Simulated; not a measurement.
# Se2Sc2, r2SCAN: a self-consistent calculation at fixed positions

Program: an electronic-structure code (development build), plane waves with its own PAW datasets. The cell is strained, with displaced atoms. It was generated, and needn't be a real material.

## Input

Lengths are in Å, energies in eV and positions fractional. Keys for the starting density, mixing and convergence are left out.

```yaml
crystal:
  lattice:
    - [-2.778588, 5.563572, 2.767903]
    - [2.732366, -0.013087, 2.747855]
    - [2.740363, 2.773215, -0.021084]
  atoms:
    - { symbol: Se, position: [0.249724, 0.796856, 0.466453] }
    - { symbol: Se, position: [0.776467, 0.21925, 0.463942] }
    - { symbol: Sc, position: [0.989374, 0.970979, 0.022204] }
    - { symbol: Sc, position: [0.443492, 0.442791, 0.062942] }
kpoints:
  mp_grid: { grid: [3, 5, 6], shift: [0.0, 0.5, 0.5] }
magnetization:
  spin_polarized: false
scf:
  occupations: { method: fermi_dirac }
  lower_state_search: "off"
hamiltonian:
  pseudopotentials: { kind: paw }
  xc: r2scan
basis:
  ecutwfc: 500
```

## Result

- Free energy: -15243.6541 eV per cell, -3810.9135 eV per atom (its zero depends on the PAW datasets)
- Energy extrapolated to zero smearing: -15243.6108 eV per cell
- Valence electrons: 54
- k-points at the start of the run: 45
- Spin: not polarised

Electrons near each atom are the smooth valence density's integral over a sphere (radii in Å: Se 1.40, Sc 1.40). The spheres may overlap, only waves up to 11 Å⁻¹ are summed, and the values aren't ionic charges.

| Atom | Electrons |
|---|---|
| Se 1 | 15.42 |
| Se 2 | 15.25 |
| Sc 3 | 9.63 |
| Sc 4 | 9.65 |

Long-wave Fourier components of the smooth valence density, as the integral over the cell of the density times exp(-iG·r), in electrons:

| h k l | d, Å | Re | Im |
|---|---|---|---|
| 1 0 0 | 6.410 | 3.03 | -2.86 |
| 1 0 1 | 3.350 | -1.77 | -0.51 |
| 0 1 0 | 3.328 | 5.99 | -1.51 |
| 0 1 1 | 3.303 | -5.73 | -0.40 |
| 2 0 0 | 3.205 | -10.6 | 9.05 |
| 0 0 1 | 3.202 | -9.53 | -8.54 |
| 1 -1 0 | 3.189 | -8.31 | -0.12 |
| 1 1 1 | 3.169 | -9.45 | 0.90 |
| 2 0 1 | 2.781 | 32.0 | 2.91 |
| 1 1 0 | 2.763 | 30.2 | 2.63 |
| 1 -1 -1 | 2.748 | 30.0 | -2.40 |
| 1 0 -1 | 2.543 | -0.32 | -2.08 |
| 2 -1 0 | 2.540 | -7.44 | -1.25 |
| 2 1 1 | 2.531 | 2.77 | -2.43 |

This state isn't known to be the ground state.
